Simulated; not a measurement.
# Y2Ge2K2S8, a composed functional: a self-consistent calculation at fixed positions

Program: an electronic-structure code (development build), plane waves with its own PAW datasets. The cell is strained, with displaced atoms. It was generated, and needn't be a real material.

## Input

Lengths are in Å, energies in eV and positions fractional. Keys for the starting density, mixing and convergence are left out.

```yaml
crystal:
  lattice:
    - [6.40442, -0.007594, -0.033793]
    - [-0.007846, 6.601445, 0.042033]
    - [-2.704502, 0.054975, 8.135131]
  atoms:
    - { symbol: "Y", position: [0.255398, 0.483297, 0.570324] }
    - { symbol: "Y", position: [0.778839, 0.016906, 0.456308] }
    - { symbol: Ge, position: [0.786699, 0.4873, 0.689234] }
    - { symbol: Ge, position: [0.207439, 0.026261, 0.310468] }
    - { symbol: K, position: [0.246486, 0.515108, 0.05981] }
    - { symbol: K, position: [0.750204, 0.038383, 0.918649] }
    - { symbol: S, position: [0.580717, 0.514811, 0.817443] }
    - { symbol: S, position: [0.43169, 0.982104, 0.177914] }
    - { symbol: S, position: [0.027511, 0.713873, 0.696511] }
    - { symbol: S, position: [0.98443, 0.253928, 0.272622] }
    - { symbol: S, position: [0.014355, 0.255475, 0.744242] }
    - { symbol: S, position: [0.997247, 0.744321, 0.294541] }
    - { symbol: S, position: [0.585301, 0.581731, 0.403612] }
    - { symbol: S, position: [0.464544, 0.0675, 0.5706] }
kpoints:
  mp_grid: { grid: [3, 3, 3], shift: [0.5, 0.0, 0.5] }
magnetization:
  spin_polarized: false
scf:
  occupations: { method: fermi_dirac }
  lower_state_search: "off"
hamiltonian:
  pseudopotentials: { kind: paw }
  xc: { exchange: { rpbe: 0.87, b88: 0.13 }, correlation: pbe }
basis:
  ecutwfc: 420
```

## Result

- Free energy: -26658.1110 eV per cell, -1904.1508 eV per atom (its zero depends on the PAW datasets)
- Energy extrapolated to zero smearing: -26658.1109 eV per cell
- Valence electrons: 116
- k-points at the start of the run: 14
- Spin: not polarised

Electrons near each atom are the smooth valence density's integral over a sphere (radii in Å: Y 1.40, Ge 1.40, K 1.40, S 1.32). The spheres may overlap, only waves up to 11 Å⁻¹ are summed, and the values aren't ionic charges.

| Atom | Electrons |
|---|---|
| Y 1 | 8.88 |
| Y 2 | 8.83 |
| Ge 3 | 13.92 |
| Ge 4 | 13.67 |
| K 5 | 7.84 |
| K 6 | 7.85 |
| S 7 | 5.72 |
| S 8 | 5.48 |
| S 9 | 5.57 |
| S 10 | 5.59 |
| S 11 | 5.59 |
| S 12 | 5.36 |
| S 13 | 5.27 |
| S 14 | 5.46 |

Long-wave Fourier components of the smooth valence density, as the integral over the cell of the density times exp(-iG·r), in electrons:

| h k l | d, Å | Re | Im |
|---|---|---|---|
| 0 0 1 | 8.120 | -22.2 | 1.64 |
| 0 1 0 | 6.601 | -1.77 | -4.63 |
| 1 0 0 | 6.067 | 9.23 | 1.00 |
| 1 0 -1 | 5.840 | 19.9 | -1.11 |
| 0 1 1 | 5.154 | 1.86 | -26.7 |
| 0 1 -1 | 5.090 | -3.57 | 26.7 |
| 1 1 0 | 4.471 | 0.24 | -2.39 |
| 1 -1 0 | 4.463 | -0.80 | 0.97 |
| 1 -1 -1 | 4.390 | -3.55 | 14.0 |
| 1 1 -1 | 4.358 | 6.50 | 5.36 |
| 1 0 1 | 4.251 | -23.6 | -2.02 |
| 0 0 2 | 4.060 | -13.2 | 0.22 |
| 1 0 -2 | 4.022 | -6.47 | -1.13 |
| 1 1 1 | 3.587 | -1.28 | 4.84 |

This state isn't known to be the ground state.
